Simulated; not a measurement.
# OH2, r2SCAN: a self-consistent calculation at fixed positions

Program: an electronic-structure code (development build), plane waves with its own PAW datasets. The system is an isolated atom, molecule or cluster in a periodic box.

## Input

Lengths are in Å, energies in eV and positions fractional. Keys for the starting density, mixing and convergence are left out.

```yaml
crystal:
  lattice:
    - [11.549536, 0.0, 0.0]
    - [0.0, 11.81087, 0.0]
    - [0.0, 0.0, 12.078963]
  atoms:
    - { symbol: O, position: [0.529648058, 0.521312103, 0.475615879] }
    - { symbol: H, position: [0.470351942, 0.459944637, 0.449736153] }
    - { symbol: H, position: [0.509747707, 0.540055363, 0.550263847] }
kpoints:
  mp_grid: { grid: [1, 1, 1], shift: [0.0, 0.0, 0.0] }
magnetization:
  spin_polarized: false
scf:
  occupations: { method: fermi_dirac }
  lower_state_search: "off"
hamiltonian:
  pseudopotentials: { kind: paw }
  xc: r2scan
basis:
  ecutwfc: 500
```

## Result

- Free energy: -600.2053 eV per cell, -200.0684 eV per atom (its zero depends on the PAW datasets)
- Energy extrapolated to zero smearing: -600.2053 eV per cell
- Valence electrons: 8
- k-points at the start of the run: 1
- Spin: not polarised

Electrons near each atom are the smooth valence density's integral over a sphere (radii in Å: O 0.95, H 0.66). The spheres may overlap, only waves up to 11 Å⁻¹ are summed, and the values aren't ionic charges.

| Atom | Electrons |
|---|---|
| O 1 | 5.92 |
| H 2 | 0.87 |
| H 3 | 1.08 |

Long-wave Fourier components of the smooth valence density, as its integral over the cell times exp(-iG·r), in electrons:

| h k l | d, Å | Re | Im |
|---|---|---|---|
| 0 0 1 | 12.079 | -7.68 | -0.99 |
| 0 1 0 | 11.811 | -7.70 | 0.86 |
| 1 0 0 | 11.550 | -7.66 | 1.11 |
| 0 1 1 | 8.445 | 7.44 | 0.13 |
| 0 1 -1 | 8.445 | 7.33 | -1.78 |
| 1 0 1 | 8.348 | 7.48 | -0.13 |
| 1 0 -1 | 8.348 | 7.22 | -2.02 |
| 1 1 0 | 8.258 | 7.20 | -1.90 |
| 1 -1 0 | 8.258 | 7.54 | -0.25 |
| 1 1 1 | 6.817 | -7.09 | 0.95 |
| 1 1 -1 | 6.817 | -6.73 | 2.72 |
| 1 -1 1 | 6.817 | -7.31 | -0.69 |
| 1 -1 -1 | 6.817 | -7.16 | 1.18 |
| 0 0 2 | 6.040 | 6.78 | 1.82 |

This state isn't known to be the ground state.
